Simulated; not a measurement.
# KIn3Ga2SeS7, PBE: a self-consistent calculation at fixed positions

Program: an electronic-structure code (development build), plane waves with its own PAW datasets. The cell is a crystal's, with a point defect. It was generated, and needn't be a real material.

## Input

Lengths are in Å, energies in eV and positions fractional. Keys for the starting density, mixing and convergence are left out.

```yaml
crystal:
  lattice:
    - [3.973157, 6.868684, -0.003228]
    - [-3.97401, 6.869176, -0.018463]
    - [0.012269, -0.010085, 6.385083]
  atoms:
    - { symbol: K, position: [0.97809, 0.0133, 0.476242] }
    - { symbol: In, position: [0.485503, 0.458993, 0.966851] }
    - { symbol: In, position: [0.990671, 0.506694, 0.026415] }
    - { symbol: In, position: [0.523963, 0.014862, 0.990555] }
    - { symbol: Ga, position: [0.663043, 0.660085, 0.599572] }
    - { symbol: Ga, position: [0.327307, 0.305449, 0.415922] }
    - { symbol: Se, position: [0.683444, 0.678358, 0.177393] }
    - { symbol: S, position: [0.328527, 0.344468, 0.772567] }
    - { symbol: S, position: [0.800307, 0.36041, 0.778025] }
    - { symbol: S, position: [0.841578, 0.828492, 0.749131] }
    - { symbol: S, position: [0.31949, 0.815739, 0.752251] }
    - { symbol: S, position: [0.191006, 0.643918, 0.242079] }
    - { symbol: S, position: [0.632939, 0.16456, 0.240265] }
    - { symbol: S, position: [0.193031, 0.155239, 0.177327] }
kpoints:
  mp_grid: { grid: [3, 3, 3], shift: [0.5, 0.5, 0.0] }
magnetization:
  spin_polarized: false
scf:
  occupations: { method: gaussian, width: 0.2943 }
hamiltonian:
  pseudopotentials: { kind: paw }
  xc: pbe
total_charge: 2
basis:
  ecutwfc: 420
```

## Result

- Free energy: -37697.3482 eV per cell, -2692.6677 eV per atom (its zero depends on the PAW datasets)
- Energy extrapolated to zero smearing: -37697.1147 eV per cell
- Valence electrons: 130
- k-points at the start of the run: 14
- Spin: not polarised

Electrons near each atom are the smooth valence density's integral over a sphere (radii in Å: K 1.40, In 1.40, Ga 1.40, Se 1.40, S 1.32). The spheres may overlap, only waves up to 11 Å⁻¹ are summed, and the values aren't ionic charges.

| Atom | Electrons |
|---|---|
| K 1 | 7.90 |
| In 2 | 11.49 |
| In 3 | 11.43 |
| In 4 | 11.43 |
| Ga 5 | 11.73 |
| Ga 6 | 11.89 |
| Se 7 | 15.05 |
| S 8 | 5.44 |
| S 9 | 5.20 |
| S 10 | 5.10 |
| S 11 | 5.00 |
| S 12 | 5.09 |
| S 13 | 5.31 |
| S 14 | 5.18 |

Long-wave Fourier components of the smooth valence density, as its integral over the cell times exp(-iG·r), in electrons:

| h k l | d, Å | Re | Im |
|---|---|---|---|
| 0 1 0 | 6.879 | -19.3 | 4.42 |
| 1 0 0 | 6.879 | -21.0 | 9.67 |
| 1 1 0 | 6.869 | -24.1 | -0.16 |
| 0 0 1 | 6.385 | 16.8 | -6.69 |
| 0 1 -1 | 4.691 | -6.95 | 1.65 |
| 1 1 -1 | 4.684 | -15.2 | -10.1 |
| 1 0 1 | 4.684 | -12.8 | 3.40 |
| 1 0 -1 | 4.676 | -6.03 | 6.07 |
| 1 1 1 | 4.669 | -7.82 | 10.8 |
| 0 1 1 | 4.668 | -14.0 | 1.44 |
| 1 -1 0 | 3.974 | 26.5 | -4.31 |
| 1 2 0 | 3.968 | 27.0 | 0.81 |
| 2 1 0 | 3.967 | 26.0 | -8.22 |
| 0 2 0 | 3.440 | 1.36 | -8.68 |

This state isn't known to be the ground state.
